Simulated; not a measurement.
# Si4Hf4, a composed functional: a self-consistent calculation at fixed positions

Program: an electronic-structure code (development build), plane waves with its own PAW datasets. The cell is strained, with displaced atoms. It was generated, and needn't be a real material.

## Input

Lengths are in Å, energies in eV and positions fractional. Keys for the starting density, mixing and convergence are left out.

```yaml
crystal:
  lattice:
    - [7.003576, 0.004918, 0.003378]
    - [0.002693, 3.81626, 0.001413]
    - [0.002561, 0.001956, 5.307217]
  atoms:
    - { symbol: Si, position: [0.0439, 0.259511, 0.634666] }
    - { symbol: Si, position: [0.463758, 0.7525, 0.116757] }
    - { symbol: Si, position: [0.553266, 0.243275, 0.86661] }
    - { symbol: Si, position: [0.967995, 0.746139, 0.369713] }
    - { symbol: Hf, position: [0.18773, 0.252098, 0.14309] }
    - { symbol: Hf, position: [0.306879, 0.760878, 0.615716] }
    - { symbol: Hf, position: [0.674545, 0.251646, 0.353939] }
    - { symbol: Hf, position: [0.829414, 0.76483, 0.890116] }
kpoints:
  mp_grid: { grid: [3, 5, 4], shift: [0.0, 0.0, 0.0] }
magnetization:
  spin_polarized: false
scf:
  occupations: { method: tetrahedron }
  lower_state_search: "off"
hamiltonian:
  pseudopotentials: { kind: paw }
  xc: { exchange: r2scan, correlation: pbesol }
basis:
  ecutwfc: 500
```

## Result

- Free energy: -65551.3794 eV per cell, -8193.9224 eV per atom (its zero depends on the PAW datasets)
- Valence electrons: 120
- k-points at the start of the run: 31
- Spin: not polarised

Electrons near each atom are the smooth valence density's integral over a sphere (radii in Å: Si 1.40, Hf 1.40). The spheres may overlap, only waves up to 11 Å⁻¹ are summed, and the values aren't ionic charges.

| Atom | Electrons |
|---|---|
| Si 1 | 3.81 |
| Si 2 | 3.83 |
| Si 3 | 3.76 |
| Si 4 | 3.82 |
| Hf 5 | 24.02 |
| Hf 6 | 24.02 |
| Hf 7 | 23.98 |
| Hf 8 | 24.01 |

Long-wave Fourier components of the smooth valence density, as its integral over the cell times exp(-iG·r), in electrons:

| h k l | d, Å | Re | Im |
|---|---|---|---|
| 1 0 0 | 7.004 | 1.36 | -2.15 |
| 0 0 1 | 5.307 | 1.05 | -5.97 |
| 1 0 1 | 4.232 | 19.1 | 8.45 |
| 1 0 -1 | 4.228 | 17.3 | 2.92 |
| 0 1 0 | 3.816 | 2.72 | -0.11 |
| 2 0 0 | 3.502 | -43.9 | -0.94 |
| 1 1 0 | 3.353 | 0.76 | 4.21 |
| 1 -1 0 | 3.349 | -0.42 | -3.35 |
| 0 1 1 | 3.099 | -47.0 | 2.38 |
| 0 1 -1 | 3.097 | 48.0 | -2.00 |
| 2 0 1 | 2.924 | -34.4 | 6.49 |
| 2 0 -1 | 2.922 | 36.4 | 0.80 |
| 1 1 1 | 2.836 | -40.3 | 5.43 |
| 1 1 -1 | 2.833 | -39.9 | 2.28 |

This state isn't known to be the ground state.
